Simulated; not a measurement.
# PbS, revPBE: a self-consistent calculation at fixed positions

Program: an electronic-structure code (development build), plane waves with its own PAW datasets. The cell is a crystal's, with a point defect. It was generated, and needn't be a real material.

## Input

Lengths are in Å, energies in eV and positions fractional. Keys for the starting density, mixing and convergence are left out.

```yaml
crystal:
  lattice:
    - [-0.058171, 3.133717, 2.935157]
    - [3.083309, -0.037432, 2.914419]
    - [3.0824, 3.11207, -0.036524]
  atoms:
    - { symbol: Pb, position: [0.95545, 0.998308, 0.017602] }
    - { symbol: S, position: [0.278323, 0.261373, 0.208159] }
kpoints:
  mp_grid: { grid: [5, 5, 5], shift: [0.0, 0.0, 0.0] }
magnetization:
  spin_polarized: false
scf:
  occupations: { method: gaussian, width: 0.0188 }
  lower_state_search: "off"
hamiltonian:
  pseudopotentials: { kind: paw }
  xc: revpbe
basis:
  ecutwfc: 420
```

## Result

- Free energy: -12821.7787 eV per cell, -6410.8894 eV per atom (its zero depends on the PAW datasets)
- Energy extrapolated to zero smearing: -12821.7787 eV per cell
- Valence electrons: 20
- k-points at the start of the run: 63
- Spin: not polarised

Electrons near each atom are the smooth valence density's integral over a sphere (radii in Å: Pb 1.40, S 1.32). The spheres may overlap, only waves up to 11 Å⁻¹ are summed, and the values aren't ionic charges.

| Atom | Electrons |
|---|---|
| Pb 1 | 12.08 |
| S 2 | 5.45 |

Long-wave Fourier components of the smooth valence density, as its integral over the cell times exp(-iG·r), in electrons:

| h k l | d, Å | Re | Im |
|---|---|---|---|
| 1 0 0 | 3.573 | 7.76 | -1.07 |
| 0 0 1 | 3.543 | 9.54 | -4.27 |
| 0 1 0 | 3.540 | 8.43 | -3.35 |
| 1 1 1 | 3.485 | 8.39 | 4.92 |
| 1 0 1 | 3.141 | 4.87 | 1.08 |
| 0 1 1 | 3.111 | 4.97 | -1.29 |
| 1 1 0 | 2.943 | 4.59 | 2.71 |
| 1 -1 0 | 2.232 | 6.20 | 1.21 |
| 1 1 2 | 2.190 | 6.14 | 0.68 |
| 1 0 -1 | 2.158 | 5.52 | 1.37 |
| 0 1 -1 | 2.153 | 5.89 | 0.23 |
| 2 1 1 | 2.142 | 5.38 | 1.95 |
| 1 2 1 | 2.118 | 5.69 | 0.84 |
| 2 0 1 | 1.891 | 3.53 | 2.22 |

This state isn't known to be the ground state.
